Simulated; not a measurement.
# TiRb2Cl6, LC-ωPBE: a self-consistent calculation at fixed positions

Program: an electronic-structure code (development build), plane waves with its own PAW datasets. The cell is strained, with displaced atoms. It was generated, and needn't be a real material.

## Input

Lengths are in Å, energies in eV and positions fractional. Keys for the starting density, mixing and convergence are left out.

```yaml
crystal:
  lattice:
    - [0.119816, 4.952835, 4.722235]
    - [5.278513, -0.134822, 4.976873]
    - [5.213356, 5.142316, -0.069664]
  atoms:
    - { symbol: Ti, position: [0.004724, 0.002577, 0.994601] }
    - { symbol: Rb, position: [0.259357, 0.247811, 0.2485] }
    - { symbol: Rb, position: [0.739297, 0.757314, 0.75271] }
    - { symbol: Cl, position: [0.770456, 0.231355, 0.236611] }
    - { symbol: Cl, position: [0.236321, 0.761223, 0.231601] }
    - { symbol: Cl, position: [0.236786, 0.754744, 0.775506] }
    - { symbol: Cl, position: [0.768669, 0.240175, 0.763806] }
    - { symbol: Cl, position: [0.237419, 0.231594, 0.766087] }
    - { symbol: Cl, position: [0.767455, 0.767548, 0.232218] }
kpoints:
  mp_grid: { grid: [2, 2, 2], shift: [0, 0, 0] }
magnetization:
  spin_polarized: false
scf:
  occupations: { method: gaussian, width: 0.0148 }
hamiltonian:
  pseudopotentials: { kind: paw }
  xc: lc_wpbe
basis:
  ecutwfc: 420
```

## Result

The hybrid ran on the mesh above. Its free energy and density were then corrected to a 3×3×3 mesh, by adding the change that a PBE run showed between the two meshes.

- Free energy: -15540.0354 eV per cell, -1726.6706 eV per atom (its zero depends on the PAW datasets)
- Valence electrons: 72
- k-points at the start of the run: 8
- Spin: not polarised

Electrons near each atom are the smooth valence density's integral over a sphere (radii in Å: Ti 1.40, Rb 1.40, Cl 1.28). The spheres may overlap, only waves up to 11 Å⁻¹ are summed, and the values aren't ionic charges.

| Atom | Electrons |
|---|---|
| Ti 1 | 10.84 |
| Rb 2 | 7.44 |
| Rb 3 | 7.44 |
| Cl 4 | 6.25 |
| Cl 5 | 6.25 |
| Cl 6 | 6.25 |
| Cl 7 | 6.25 |
| Cl 8 | 6.29 |
| Cl 9 | 6.27 |

Long-wave Fourier components of the smooth valence density, as its integral over the cell times exp(-iG·r), in electrons:

| h k l | d, Å | Re | Im |
|---|---|---|---|
| 0 1 0 | 6.019 | 13.5 | -0.09 |
| 0 0 1 | 5.912 | 14.1 | 0.26 |
| 1 1 1 | 5.798 | 14.1 | -0.15 |
| 1 0 0 | 5.617 | 12.5 | -0.34 |
| 0 1 1 | 5.183 | 7.81 | 0.57 |
| 1 0 1 | 5.106 | 7.80 | -0.75 |
| 1 1 0 | 4.874 | 7.77 | -0.14 |
| 1 1 2 | 3.660 | 9.80 | 0.36 |
| 0 1 -1 | 3.647 | 9.66 | 0.38 |
| 1 2 1 | 3.619 | 9.61 | -0.83 |
| 1 -1 0 | 3.615 | 9.49 | 0.62 |
| 1 0 -1 | 3.486 | 9.47 | -0.63 |
| 2 1 1 | 3.417 | 9.38 | -0.41 |
| 0 2 1 | 3.146 | 5.72 | -0.06 |

This state isn't known to be the ground state.
